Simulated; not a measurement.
# Co2Pt4Cr2, a composed functional: a self-consistent calculation at fixed positions

Program: an electronic-structure code (development build), plane waves with its own PAW datasets. The cell is strained, with displaced atoms. It was generated, and needn't be a real material.

## Input

Lengths are in Å, energies in eV and positions fractional. Keys for the starting density, mixing and convergence are left out.

```yaml
crystal:
  lattice:
    - [3.801348, -0.088885, -0.017353]
    - [-0.105906, 3.952601, 3.917651]
    - [0.071863, -3.657294, 3.61659]
  atoms:
    - { symbol: Co, position: [0.48314, 0.750913, 0.246874] }
    - { symbol: Co, position: [0.492957, 0.255896, 0.746804] }
    - { symbol: Pt, position: [0.004676, 0.510649, 0.989546] }
    - { symbol: Pt, position: [0.005731, 0.010832, 0.497606] }
    - { symbol: Pt, position: [0.500879, 0.249536, 0.257559] }
    - { symbol: Pt, position: [0.494583, 0.73958, 0.755078] }
    - { symbol: Cr, position: [0.00353, 0.99626, 0.998955] }
    - { symbol: Cr, position: [0.995012, 0.503055, 0.492858] }
kpoints:
  mp_grid: { grid: [5, 3, 4], shift: [0.0, 0.5, 0.0] }
magnetization:
  spin_polarized: false
scf:
  occupations: { method: fermi_dirac, width: 0.0191 }
  lower_state_search: "off"
hamiltonian:
  pseudopotentials: { kind: paw }
  xc: { exchange: slater, correlation: none }
basis:
  ecutwfc: 420
```

## Result

- Free energy: -64625.9101 eV per cell, -8078.2388 eV per atom (its zero depends on the PAW datasets)
- Energy extrapolated to zero smearing: -64625.8997 eV per cell
- Valence electrons: 134
- k-points at the start of the run: 31
- Spin: not polarised

Electrons near each atom are the smooth valence density's integral over a sphere (radii in Å: Co 1.39, Pt 1.40, Cr 1.40). The spheres may overlap, only waves up to 11 Å⁻¹ are summed, and the values aren't ionic charges.

| Atom | Electrons |
|---|---|
| Co 1 | 16.87 |
| Co 2 | 16.87 |
| Pt 3 | 17.26 |
| Pt 4 | 17.20 |
| Pt 5 | 17.20 |
| Pt 6 | 17.24 |
| Cr 7 | 13.53 |
| Cr 8 | 13.59 |

Long-wave Fourier components of the smooth valence density, as its integral over the cell times exp(-iG·r), in electrons:

| h k l | d, Å | Re | Im |
|---|---|---|---|
| 0 1 0 | 5.562 | -1.44 | 0.48 |
| 0 0 1 | 5.142 | -0.26 | 0.30 |
| 1 0 0 | 3.798 | -6.45 | -3.22 |
| 0 1 -1 | 3.793 | -6.42 | 5.34 |
| 0 1 1 | 3.758 | -2.27 | 1.39 |
| 1 -1 0 | 3.195 | -0.13 | -1.05 |
| 1 0 1 | 3.095 | -0.15 | -0.33 |
| 1 1 0 | 3.082 | 2.31 | -0.07 |
| 1 0 -1 | 3.016 | 0.48 | -0.59 |
| 0 2 0 | 2.781 | -6.53 | -2.94 |
| 1 -1 1 | 2.748 | 1.88 | 2.96 |
| 1 -1 -1 | 2.680 | -6.35 | -1.73 |
| 1 1 1 | 2.663 | -6.33 | 0.12 |
| 1 1 -1 | 2.624 | 2.90 | 1.45 |

This state isn't known to be the ground state.
